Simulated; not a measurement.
# KRhZr, HSE06: a self-consistent calculation at fixed positions

Program: an electronic-structure code (development build), plane waves with its own PAW datasets. The cell is a known structure type with other elements put in, then strained and with its atoms displaced. It was generated, and needn't be a real material.

## Input

Lengths are in Å, energies in eV and positions fractional. Keys for the starting density, mixing and convergence are left out.

```yaml
crystal:
  lattice:
    - [0.001049, 3.072585, 3.230415]
    - [3.318852, -0.027296, 3.258761]
    - [3.367909, 3.149987, -0.076353]
  atoms:
    - { symbol: K, position: [0.014659, 0.992495, 0.010571] }
    - { symbol: Rh, position: [0.25779, 0.275789, 0.221098] }
    - { symbol: Zr, position: [0.475835, 0.512413, 0.488277] }
kpoints:
  mp_grid: { grid: [3, 3, 3], shift: [0, 0, 0] }
magnetization:
  spin_polarized: false
scf:
  occupations: { method: gaussian, width: 0.0235 }
hamiltonian:
  pseudopotentials: { kind: paw }
  xc: hse06
basis:
  ecutwfc: 420
```

## Result

The hybrid ran on the mesh above. Its free energy and density were then corrected to a 5×5×5 mesh, by adding the change that a PBE run showed between the two meshes.

- Free energy: -12127.1551 eV per cell, -4042.3850 eV per atom (its zero depends on the PAW datasets)
- Valence electrons: 38
- k-points at the start of the run: 14
- Spin: not polarised

Electrons near each atom are the smooth valence density's integral over a sphere (radii in Å: K 1.40, Rh 1.40, Zr 1.40). The spheres may overlap, only waves up to 11 Å⁻¹ are summed, and the values aren't ionic charges.

| Atom | Electrons |
|---|---|
| K 1 | 8.17 |
| Rh 2 | 16.43 |
| Zr 3 | 9.87 |

Long-wave Fourier components of the smooth valence density, as its integral over the cell times exp(-iG·r), in electrons:

| h k l | d, Å | Re | Im |
|---|---|---|---|
| 0 0 1 | 3.827 | 0.98 | -13.5 |
| 0 1 0 | 3.753 | -3.31 | -11.6 |
| 1 1 1 | 3.708 | -0.84 | 10.8 |
| 1 0 0 | 3.704 | -1.81 | -14.1 |
| 0 1 1 | 3.342 | 0.27 | -0.33 |
| 1 1 0 | 3.281 | 0.46 | 2.65 |
| 1 0 1 | 3.123 | -0.02 | -0.88 |
| 1 0 -1 | 2.358 | 16.2 | -1.68 |
| 1 2 1 | 2.325 | 16.0 | -1.53 |
| 0 1 -1 | 2.300 | 15.4 | -2.92 |
| 1 1 2 | 2.300 | 15.6 | 1.44 |
| 1 -1 0 | 2.265 | 15.4 | 1.31 |
| 2 1 1 | 2.226 | 14.9 | -0.19 |
| 0 1 2 | 2.022 | -1.54 | 6.08 |

This state isn't known to be the ground state.
